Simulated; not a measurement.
# Mg2Cu4O6, a composed functional: a self-consistent calculation at fixed positions

Program: an electronic-structure code (development build), plane waves with its own PAW datasets. The cell is disordered. It was generated, and needn't be a real material.

## Input

Lengths are in Å, energies in eV and positions fractional. Keys for the starting density, mixing and convergence are left out.

```yaml
crystal:
  lattice:
    - [5.453609, -0.113967, -0.300787]
    - [-0.498966, 4.744403, -0.014312]
    - [0.172386, -0.111603, 4.90099]
  atoms:
    - { symbol: Mg, position: [0.689609, 0.054255, 0.968305] }
    - { symbol: Mg, position: [0.545369, 0.535468, 0.940087] }
    - { symbol: Cu, position: [0.775695, 0.682696, 0.497696] }
    - { symbol: Cu, position: [0.045599, 0.313407, 0.248501] }
    - { symbol: Cu, position: [0.34873, 0.969981, 0.328737] }
    - { symbol: Cu, position: [0.161736, 0.978386, 0.812565] }
    - { symbol: O, position: [0.880659, 0.118295, 0.58028] }
    - { symbol: O, position: [0.922871, 0.733818, 0.106226] }
    - { symbol: O, position: [0.388863, 0.282917, 0.614222] }
    - { symbol: O, position: [0.207247, 0.653391, 0.060595] }
    - { symbol: O, position: [0.115578, 0.401127, 0.673459] }
    - { symbol: O, position: [0.384055, 0.561329, 0.430666] }
kpoints:
  mp_grid: { grid: [4, 4, 4], shift: [0.5, 0.0, 0.0] }
magnetization:
  spin_polarized: false
scf:
  occupations: { method: gaussian, width: 0.0378 }
  lower_state_search: "off"
hamiltonian:
  pseudopotentials: { kind: paw }
  xc: { exchange: r2scan, correlation: pbesol }
basis:
  ecutwfc: 500
```

## Result

- Free energy: -33799.3104 eV per cell, -2816.6092 eV per atom (its zero depends on the PAW datasets)
- Energy extrapolated to zero smearing: -33799.3090 eV per cell
- Valence electrons: 132
- k-points at the start of the run: 32
- Spin: not polarised

Electrons near each atom are the smooth valence density's integral over a sphere (radii in Å: Mg 1.40, Cu 1.40, O 0.95). The spheres may overlap, only waves up to 11 Å⁻¹ are summed, and the values aren't ionic charges.

| Atom | Electrons |
|---|---|
| Mg 1 | 9.18 |
| Mg 2 | 9.27 |
| Cu 3 | 18.45 |
| Cu 4 | 18.72 |
| Cu 5 | 18.73 |
| Cu 6 | 18.74 |
| O 7 | 5.60 |
| O 8 | 5.62 |
| O 9 | 5.67 |
| O 10 | 5.67 |
| O 11 | 5.52 |
| O 12 | 5.60 |

Long-wave Fourier components of the smooth valence density, as its integral over the cell times exp(-iG·r), in electrons:

| h k l | d, Å | Re | Im |
|---|---|---|---|
| 1 0 0 | 5.419 | 13.1 | -15.8 |
| 0 0 1 | 4.902 | -9.07 | -8.49 |
| 0 1 0 | 4.731 | 9.64 | 4.12 |
| 1 -1 0 | 3.809 | 11.6 | -4.88 |
| 1 0 -1 | 3.678 | 5.16 | -2.73 |
| 1 0 1 | 3.594 | -2.35 | -6.21 |
| 0 1 -1 | 3.460 | 7.00 | -8.82 |
| 1 1 0 | 3.361 | -12.2 | -23.9 |
| 0 1 1 | 3.351 | 4.05 | 3.75 |
| 1 -1 1 | 3.021 | 3.00 | 22.6 |
| 1 -1 -1 | 2.994 | -22.0 | -15.6 |
| 1 1 -1 | 2.821 | 33.1 | -10.2 |
| 1 1 1 | 2.725 | 10.4 | 30.7 |
| 2 0 0 | 2.709 | -10.7 | -1.23 |

This state isn't known to be the ground state.
